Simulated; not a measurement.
# Gd2Mo2C3, PBE: a self-consistent calculation at fixed positions

Program: an electronic-structure code (development build), plane waves with its own PAW datasets. The cell is strained, with displaced atoms. It was generated, and needn't be a real material.

## Input

Lengths are in Å, energies in eV and positions fractional. Keys for the starting density, mixing and convergence are left out.

```yaml
crystal:
  lattice:
    - [0.01899, 3.207762, -0.037545]
    - [5.724557, -1.570313, 0.056117]
    - [2.149263, 0.071973, -5.091222]
  atoms:
    - { symbol: Gd, position: [0.402574, 0.792194, 0.814026] }
    - { symbol: Gd, position: [0.617237, 0.215381, 0.184854] }
    - { symbol: Mo, position: [0.198903, 0.318055, 0.676136] }
    - { symbol: Mo, position: [0.864133, 0.69549, 0.334896] }
    - { symbol: C, position: [0.259381, 0.514219, 0.259577] }
    - { symbol: C, position: [0.755307, 0.510092, 0.732391] }
    - { symbol: C, position: [0.989284, 0.989093, 0.001511] }
kpoints:
  mp_grid: { grid: [6, 4, 4], shift: [0.0, 0.0, 0.0] }
magnetization:
  spin_polarized: false
scf:
  occupations: { method: tetrahedron }
  lower_state_search: "off"
hamiltonian:
  pseudopotentials: { kind: paw }
  xc: pbe
basis:
  ecutwfc: 420
```

## Result

- Free energy: -29315.8431 eV per cell, -4187.9776 eV per atom (its zero depends on the PAW datasets)
- Valence electrons: 76
- k-points at the start of the run: 52
- Spin: not polarised

Electrons near each atom are the smooth valence density's integral over a sphere (radii in Å: Gd 1.40, Mo 1.40, C 1.06). The spheres may overlap, only waves up to 11 Å⁻¹ are summed, and the values aren't ionic charges.

| Atom | Electrons |
|---|---|
| Gd 1 | 16.20 |
| Gd 2 | 16.12 |
| Mo 3 | 13.29 |
| Mo 4 | 13.43 |
| C 5 | 4.04 |
| C 6 | 4.13 |
| C 7 | 4.01 |

Long-wave Fourier components of the smooth valence density, as its integral over the cell times exp(-iG·r), in electrons:

| h k l | d, Å | Re | Im |
|---|---|---|---|
| 0 1 0 | 5.297 | -4.89 | 0.96 |
| 0 0 1 | 5.104 | 3.72 | 0.38 |
| 0 1 1 | 4.677 | 2.75 | -1.02 |
| 0 1 -1 | 3.126 | 14.2 | -0.33 |
| 1 0 0 | 3.071 | -6.59 | -0.35 |
| 1 -1 0 | 3.068 | -4.81 | -0.90 |
| 0 2 1 | 2.836 | -17.6 | 1.51 |
| 1 0 1 | 2.802 | 10.3 | -1.83 |
| 0 1 2 | 2.747 | -18.3 | 1.16 |
| 1 -1 -1 | 2.739 | 8.03 | -0.84 |
| 0 2 0 | 2.649 | -19.9 | 1.26 |
| 0 0 2 | 2.552 | -21.1 | 0.14 |
| 1 -1 1 | 2.532 | -22.0 | 3.13 |
| 1 0 -1 | 2.489 | -22.0 | 2.92 |

This state isn't known to be the ground state.
